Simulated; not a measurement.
# Sr2Mg2F8, PBE: a self-consistent calculation at fixed positions

Program: an electronic-structure code (development build), plane waves with its own PAW datasets. The cell is disordered. It was generated, and needn't be a real material.

## Input

Lengths are in Å, energies in eV and positions fractional. Keys for the starting density, mixing and convergence are left out.

```yaml
crystal:
  lattice:
    - [6.40577, 0.122482, 1.356901]
    - [-0.306514, 4.879562, 0.108359]
    - [0.440826, 0.038756, 5.533201]
  atoms:
    - { symbol: Sr, position: [0.78247, 0.308803, 0.56067] }
    - { symbol: Sr, position: [0.417018, 0.794654, 0.468064] }
    - { symbol: Mg, position: [0.2576, 0.292968, 0.195221] }
    - { symbol: Mg, position: [0.031898, 0.010444, 0.901422] }
    - { symbol: F, position: [0.112548, 0.830172, 0.243476] }
    - { symbol: F, position: [0.250022, 0.685672, 0.968371] }
    - { symbol: F, position: [0.861856, 0.715217, 0.222733] }
    - { symbol: F, position: [0.19018, 0.427815, 0.792903] }
    - { symbol: F, position: [0.682526, 0.885678, 0.021023] }
    - { symbol: F, position: [0.501524, 0.566763, 0.906571] }
    - { symbol: F, position: [0.676188, 0.491532, 0.137684] }
    - { symbol: F, position: [0.955225, 0.4521, 0.026294] }
kpoints:
  mp_grid: { grid: [3, 4, 4], shift: [0.5, 0.0, 0.0] }
magnetization:
  spin_polarized: false
scf:
  occupations: { method: fermi_dirac }
  lower_state_search: "off"
hamiltonian:
  pseudopotentials: { kind: paw }
  xc: pbe
basis:
  ecutwfc: 420
```

## Result

- Free energy: -17389.6901 eV per cell, -1449.1408 eV per atom (its zero depends on the PAW datasets)
- Energy extrapolated to zero smearing: -17389.5987 eV per cell
- Valence electrons: 96
- k-points at the start of the run: 26
- Spin: not polarised

Electrons near each atom are the smooth valence density's integral over a sphere (radii in Å: Sr 1.40, Mg 1.40, F 0.96). The spheres may overlap, only waves up to 11 Å⁻¹ are summed, and the values aren't ionic charges.

| Atom | Electrons |
|---|---|
| Sr 1 | 7.96 |
| Sr 2 | 8.03 |
| Mg 3 | 8.81 |
| Mg 4 | 8.91 |
| F 5 | 6.72 |
| F 6 | 6.80 |
| F 7 | 6.76 |
| F 8 | 6.73 |
| F 9 | 6.68 |
| F 10 | 6.70 |
| F 11 | 6.67 |
| F 12 | 6.75 |

Long-wave Fourier components of the smooth valence density, as its integral over the cell times exp(-iG·r), in electrons:

| h k l | d, Å | Re | Im |
|---|---|---|---|
| 1 0 0 | 6.272 | 8.72 | -4.95 |
| 0 0 1 | 5.318 | 28.0 | -10.6 |
| 0 1 0 | 4.884 | -14.6 | 11.1 |
| 1 0 1 | 4.786 | 11.7 | -4.51 |
| 1 -1 0 | 3.944 | 6.43 | 4.45 |
| 1 1 0 | 3.769 | 5.75 | -5.69 |
| 0 1 1 | 3.664 | 0.09 | 6.30 |
| 1 0 -1 | 3.583 | 3.97 | 0.11 |
| 0 1 -1 | 3.534 | -14.5 | 6.71 |
| 1 -1 1 | 3.423 | -3.59 | -0.73 |
| 1 1 1 | 3.413 | -0.99 | 15.8 |
| 2 0 0 | 3.136 | -9.08 | -5.78 |
| 2 0 1 | 3.119 | 4.12 | -3.73 |
| 1 -1 -1 | 2.962 | 29.2 | 8.20 |

This state isn't known to be the ground state.
